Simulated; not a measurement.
# Mn8Ge4O15, a composed functional: a self-consistent calculation at fixed positions

Program: an electronic-structure code (development build), plane waves with its own PAW datasets. The cell is a crystal's, with a point defect. It was generated, and needn't be a real material.

## Input

Lengths are in Å, energies in eV and positions fractional. Keys for the starting density, mixing and convergence are left out.

```yaml
crystal:
  lattice:
    - [5.216058, -0.066051, -0.011878]
    - [-0.123079, 9.245505, 2.946829]
    - [-0.013337, -0.001127, 5.897195]
  atoms:
    - { symbol: Mn, position: [0.062007, 0.321192, 0.085667] }
    - { symbol: Mn, position: [0.052277, 0.327549, 0.584089] }
    - { symbol: Mn, position: [0.944537, 0.681202, 0.424876] }
    - { symbol: Mn, position: [0.926483, 0.681606, 0.914746] }
    - { symbol: Mn, position: [0.562722, 0.172904, 0.162322] }
    - { symbol: Mn, position: [0.565544, 0.181173, 0.661152] }
    - { symbol: Mn, position: [0.436742, 0.822537, 0.353284] }
    - { symbol: Mn, position: [0.435323, 0.819377, 0.837095] }
    - { symbol: Ge, position: [0.00134, 0.999545, 0.994189] }
    - { symbol: Ge, position: [0.011248, 0.000221, 0.49896] }
    - { symbol: Ge, position: [0.488642, 0.508596, 0.247634] }
    - { symbol: Ge, position: [0.508572, 0.503054, 0.747375] }
    - { symbol: O, position: [0.232982, 0.040774, 0.22391] }
    - { symbol: O, position: [0.249253, 0.042814, 0.731338] }
    - { symbol: O, position: [0.763414, 0.951948, 0.277] }
    - { symbol: O, position: [0.772131, 0.950343, 0.767898] }
    - { symbol: O, position: [0.737513, 0.45321, 0.011936] }
    - { symbol: O, position: [0.709779, 0.463144, 0.519642] }
    - { symbol: O, position: [0.279129, 0.534942, 0.487234] }
    - { symbol: O, position: [0.282329, 0.548607, 0.966923] }
    - { symbol: O, position: [0.376587, 0.306708, 0.3398] }
    - { symbol: O, position: [0.622509, 0.682715, 0.152267] }
    - { symbol: O, position: [0.60413, 0.681993, 0.67167] }
    - { symbol: O, position: [0.851615, 0.184601, 0.394185] }
    - { symbol: O, position: [0.858905, 0.18752, 0.896698] }
    - { symbol: O, position: [0.132995, 0.809738, 0.093139] }
    - { symbol: O, position: [0.135482, 0.813189, 0.593412] }
kpoints:
  mp_grid: { grid: [4, 2, 3], shift: [0.0, 0.0, 0.5] }
magnetization:
  spin_polarized: false
scf:
  occupations: { method: fermi_dirac }
  lower_state_search: "off"
hamiltonian:
  pseudopotentials: { kind: paw }
  xc: { exchange: slater, correlation: none }
total_charge: -1
basis:
  ecutwfc: 420
```

## Result

- Free energy: -54883.0329 eV per cell, -2032.7049 eV per atom (its zero depends on the PAW datasets)
- Energy extrapolated to zero smearing: -54882.3454 eV per cell
- Valence electrons: 267
- k-points at the start of the run: 14
- Spin: not polarised

Electrons near each atom are the smooth valence density's integral over a sphere (radii in Å: Mn 1.40, Ge 1.40, O 0.95). The spheres may overlap, only waves up to 11 Å⁻¹ are summed, and the values aren't ionic charges.

| Atom | Electrons |
|---|---|
| Mn 1 | 14.33 |
| Mn 2 | 14.27 |
| Mn 3 | 14.37 |
| Mn 4 | 14.45 |
| Mn 5 | 14.48 |
| Mn 6 | 14.46 |
| Mn 7 | 14.52 |
| Mn 8 | 14.57 |
| Ge 9 | 14.16 |
| Ge 10 | 14.24 |
| Ge 11 | 14.63 |
| Ge 12 | 14.73 |
| O 13 | 5.67 |
| O 14 | 5.65 |
| O 15 | 5.64 |
| O 16 | 5.66 |
| O 17 | 5.62 |
| O 18 | 5.70 |
| O 19 | 5.70 |
| O 20 | 5.66 |
| O 21 | 5.59 |
| O 22 | 5.71 |
| O 23 | 5.76 |
| O 24 | 5.63 |
| O 25 | 5.63 |
| O 26 | 5.63 |
| O 27 | 5.68 |

Long-wave Fourier components of the smooth valence density, as its integral over the cell times exp(-iG·r), in electrons:

| h k l | d, Å | Re | Im |
|---|---|---|---|
| 0 1 0 | 9.244 | 2.11 | 7.26 |
| 0 0 1 | 5.619 | -4.08 | -1.54 |
| 0 1 1 | 5.617 | -4.68 | 1.96 |
| 1 0 0 | 5.215 | 0.03 | 3.64 |
| 0 2 0 | 4.622 | -6.28 | -4.69 |
| 1 -1 0 | 4.592 | 14.9 | 1.87 |
| 1 1 0 | 4.494 | 25.7 | -6.13 |
| 0 1 -1 | 4.262 | 6.52 | 1.89 |
| 0 2 1 | 4.260 | 2.87 | -1.47 |
| 1 -1 -1 | 3.845 | -0.02 | 4.57 |
| 1 0 1 | 3.829 | -1.76 | 5.42 |
| 1 0 -1 | 3.816 | 7.09 | 1.16 |
| 1 1 1 | 3.799 | 5.43 | -0.65 |
| 1 -2 0 | 3.503 | -27.5 | -11.0 |

This state isn't known to be the ground state.
